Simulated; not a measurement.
# Ba4Mg2As4, a composed functional: a self-consistent calculation at fixed positions

Program: an electronic-structure code (development build), plane waves with its own PAW datasets. The cell is a known structure type with other elements put in, then strained and with its atoms displaced. It was generated, and needn't be a real material.

## Input

Lengths are in Å, energies in eV and positions fractional. Keys for the starting density, mixing and convergence are left out.

```yaml
crystal:
  lattice:
    - [4.413551, -0.037493, -0.063402]
    - [2.277826, -8.535741, -0.05032]
    - [0.111177, -0.017229, -7.738085]
  atoms:
    - { symbol: Ba, position: [0.281126, 0.407526, 0.398583] }
    - { symbol: Ba, position: [0.697077, 0.596696, 0.892846] }
    - { symbol: Ba, position: [0.466272, 0.079135, 0.727125] }
    - { symbol: Ba, position: [0.53855, 0.920254, 0.234016] }
    - { symbol: Mg, position: [0.102257, 0.806437, 0.579371] }
    - { symbol: Mg, position: [0.922267, 0.19206, 0.077469] }
    - { symbol: As, position: [0.061106, 0.882963, 0.923503] }
    - { symbol: As, position: [0.940946, 0.117929, 0.427593] }
    - { symbol: As, position: [0.320155, 0.33879, 0.003798] }
    - { symbol: As, position: [0.672898, 0.662608, 0.500341] }
kpoints:
  mp_grid: { grid: [4, 2, 3], shift: [0.0, 0.5, 0.0] }
magnetization:
  spin_polarized: false
scf:
  occupations: { method: cold, width: 0.086 }
  lower_state_search: "off"
hamiltonian:
  pseudopotentials: { kind: paw }
  xc: { exchange: slater, correlation: lda }
basis:
  ecutwfc: 420
```

## Result

- Free energy: -46026.8640 eV per cell, -4602.6864 eV per atom (its zero depends on the PAW datasets)
- Energy extrapolated to zero smearing: -46026.8640 eV per cell
- Valence electrons: 120
- k-points at the start of the run: 12
- Spin: not polarised

Electrons near each atom are the smooth valence density's integral over a sphere (radii in Å: Ba 1.40, Mg 1.40, As 1.40). The spheres may overlap, only waves up to 11 Å⁻¹ are summed, and the values aren't ionic charges.

| Atom | Electrons |
|---|---|
| Ba 1 | 7.41 |
| Ba 2 | 7.41 |
| Ba 3 | 7.47 |
| Ba 4 | 7.46 |
| Mg 5 | 9.06 |
| Mg 6 | 9.05 |
| As 7 | 14.16 |
| As 8 | 14.17 |
| As 9 | 14.20 |
| As 10 | 14.23 |

Long-wave Fourier components of the smooth valence density, as its integral over the cell times exp(-iG·r), in electrons:

| h k l | d, Å | Re | Im |
|---|---|---|---|
| 0 1 0 | 8.516 | 13.7 | 0.25 |
| 0 0 1 | 7.736 | -0.64 | 0.31 |
| 0 1 1 | 5.738 | -14.5 | -13.8 |
| 0 1 -1 | 5.715 | 14.2 | -14.3 |
| 1 1 0 | 4.288 | 8.38 | -1.44 |
| 0 2 0 | 4.258 | -10.6 | -0.12 |
| 1 0 0 | 4.253 | 11.6 | -1.47 |
| 0 0 2 | 3.868 | 39.0 | 12.6 |
| 1 1 1 | 3.797 | -5.12 | 12.5 |
| 1 0 1 | 3.770 | 4.56 | -13.9 |
| 0 2 1 | 3.737 | -1.49 | 26.3 |
| 0 2 -1 | 3.724 | 1.51 | 26.2 |
| 1 1 -1 | 3.705 | 4.43 | 10.2 |
| 1 0 -1 | 3.686 | -3.33 | -13.1 |

This state isn't known to be the ground state.
